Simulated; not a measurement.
# Ba3F3O3Co, PBEsol: a self-consistent calculation at fixed positions

Program: an electronic-structure code (development build), plane waves with its own PAW datasets. The cell is a known structure type with other elements put in, at an estimated volume. It was generated, and needn't be a real material.

## Input

Lengths are in Å, energies in eV and positions fractional. Keys for the starting density, mixing and convergence are left out.

```yaml
crystal:
  lattice:
    - [0.0, -3.56601465, 5.13016401]
    - [3.01314873, -1.90719633, -5.13016401]
    - [6.47744919, 0.0, 0.0]
  atoms:
    - { symbol: Ba, position: [0.2275, 0.455, 0.3175] }
    - { symbol: F, position: [0.8246, 0.9566, 0.6908] }
    - { symbol: F, position: [0.3526, 0.1772, 0.6908] }
    - { symbol: F, position: [0.132, 0.4846, 0.6908] }
    - { symbol: O, position: [0.2542, 0.1548, 0.1533] }
    - { symbol: O, position: [0.6919, 0.9461, 0.1533] }
    - { symbol: O, position: [0.9006, 0.5925, 0.1533] }
    - { symbol: Co, position: [0.0, 0.0, 0.0] }
    - { symbol: Ba, position: [0.7349, 0.4698, 0.7953] }
    - { symbol: Ba, position: [0.51, 0.02, 0.47] }
kpoints:
  mp_grid: { grid: [4, 4, 4], shift: [0.0, 0.0, 0.0] }
magnetization:
  spin_polarized: false
scf:
  occupations: { method: fermi_dirac, width: 0.0167 }
  lower_state_search: "off"
hamiltonian:
  pseudopotentials: { kind: paw }
  xc: pbesol
basis:
  ecutwfc: 420
```

## Result

- Free energy: -26773.1106 eV per cell, -2677.3111 eV per atom (its zero depends on the PAW datasets)
- Energy extrapolated to zero smearing: -26773.1106 eV per cell
- Valence electrons: 86
- k-points at the start of the run: 14
- Spin: not polarised

Electrons near each atom are the smooth valence density's integral over a sphere (radii in Å: Ba 1.40, F 0.96, O 0.95, Co 1.39). The spheres may overlap, only waves up to 11 Å⁻¹ are summed, and the values aren't ionic charges.

| Atom | Electrons |
|---|---|
| Ba 1 | 7.41 |
| F 2 | 6.70 |
| F 3 | 6.70 |
| F 4 | 6.70 |
| O 5 | 5.53 |
| O 6 | 5.53 |
| O 7 | 5.53 |
| Co 8 | 16.56 |
| Ba 9 | 7.41 |
| Ba 10 | 7.45 |

Long-wave Fourier components of the smooth valence density, as its integral over the cell times exp(-iG·r), in electrons:

| h k l | d, Å | Re | Im |
|---|---|---|---|
| 0 0 1 | 5.380 | 10.1 | 3.34 |
| 1 0 0 | 5.130 | 14.6 | -0.83 |
| 0 1 1 | 5.130 | 14.6 | 0.83 |
| 1 -1 0 | 5.130 | 14.6 | 0.83 |
| 1 0 1 | 4.494 | 15.1 | 7.83 |
| 1 -1 -1 | 4.494 | 15.1 | -7.83 |
| 0 1 0 | 4.494 | 15.1 | -7.83 |
| 0 1 2 | 3.235 | 18.3 | -4.28 |
| 1 0 -1 | 3.235 | 18.3 | 4.28 |
| 1 -1 1 | 3.235 | 18.3 | -4.28 |
| 1 1 1 | 3.124 | 11.4 | -1.81 |
| 2 -1 0 | 3.124 | 11.4 | 1.81 |
| 1 -2 -1 | 3.124 | 11.4 | -1.81 |
| 1 0 2 | 2.772 | 6.67 | -3.16 |

This state isn't known to be the ground state.
